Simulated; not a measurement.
# Na2Al2H8, PBE: a self-consistent calculation at fixed positions

Program: an electronic-structure code (development build), plane waves with its own PAW datasets. The cell matches entry 1533929 of the Crystallography Open Database, at 1.014 times its volume per atom.

## Input

Lengths are in Å, energies in eV and positions fractional. Keys for the starting density, mixing and convergence are left out.

```yaml
crystal:
  lattice:
    - [0.0, 4.853163, 0.0]
    - [4.853163, 0.0, 0.0]
    - [2.426582, 2.426582, -5.305321]
  atoms:
    - { symbol: Na, position: [0.375, 0.125, 0.75] }
    - { symbol: Na, position: [0.625, 0.875, 0.25] }
    - { symbol: Al, position: [0.875, 0.625, 0.75] }
    - { symbol: Al, position: [0.125, 0.375, 0.25] }
    - { symbol: H, position: [0.6367, 0.3026, 0.92] }
    - { symbol: H, position: [0.8026, 0.4433, 0.42] }
    - { symbol: H, position: [0.9433, 0.7774, 0.92] }
    - { symbol: H, position: [0.2774, 0.1367, 0.42] }
    - { symbol: H, position: [0.3633, 0.6974, 0.08] }
    - { symbol: H, position: [0.1974, 0.5567, 0.58] }
    - { symbol: H, position: [0.0567, 0.2226, 0.08] }
    - { symbol: H, position: [0.7226, 0.8633, 0.58] }
kpoints:
  mp_grid: { grid: [4, 4, 4], shift: [0.0, 0.0, 0.0] }
magnetization:
  spin_polarized: false
scf:
  occupations: { method: fermi_dirac }
  lower_state_search: "off"
hamiltonian:
  pseudopotentials: { kind: paw }
  xc: pbe
basis:
  ecutwfc: 420
```

## Result

- Free energy: -4176.3470 eV per cell, -348.0289 eV per atom (its zero depends on the PAW datasets)
- Energy extrapolated to zero smearing: -4176.3470 eV per cell
- Valence electrons: 32
- k-points at the start of the run: 14
- Spin: not polarised

Electrons near each atom are the smooth valence density's integral over a sphere (radii in Å: Na 1.40, Al 1.40, H 0.66). The spheres may overlap, only waves up to 11 Å⁻¹ are summed, and the values aren't ionic charges.

| Atom | Electrons |
|---|---|
| Na 1 | 8.29 |
| Na 2 | 8.29 |
| Al 3 | 2.46 |
| Al 4 | 2.46 |
| H 5 | 0.70 |
| H 6 | 0.70 |
| H 7 | 0.70 |
| H 8 | 0.70 |
| H 9 | 0.70 |
| H 10 | 0.70 |
| H 11 | 0.70 |
| H 12 | 0.70 |

Long-wave Fourier components of the smooth valence density, as its integral over the cell times exp(-iG·r), in electrons:

| h k l | d, Å | Re | Im |
|---|---|---|---|
| 0 1 0 | 4.413 | 7.97 | 0.00 |
| 0 1 1 | 4.413 | 7.97 | 0.00 |
| 1 0 0 | 4.413 | -7.97 | 0.00 |
| 1 0 1 | 4.413 | 7.97 | 0.00 |
| 1 1 0 | 2.881 | -14.0 | 0.00 |
| 1 1 2 | 2.881 | 14.0 | 0.00 |
| 1 -1 1 | 2.881 | 14.0 | 0.00 |
| 1 -1 -1 | 2.881 | -14.0 | 0.00 |
| 0 1 2 | 2.858 | -7.67 | 0.00 |
| 0 1 -1 | 2.858 | -7.67 | 0.00 |
| 1 0 2 | 2.858 | 7.67 | 0.00 |
| 1 0 -1 | 2.858 | -7.67 | 0.00 |
| 0 0 2 | 2.653 | -10.3 | 0.00 |
| 0 2 1 | 2.427 | 8.91 | 0.00 |

This state isn't known to be the ground state.
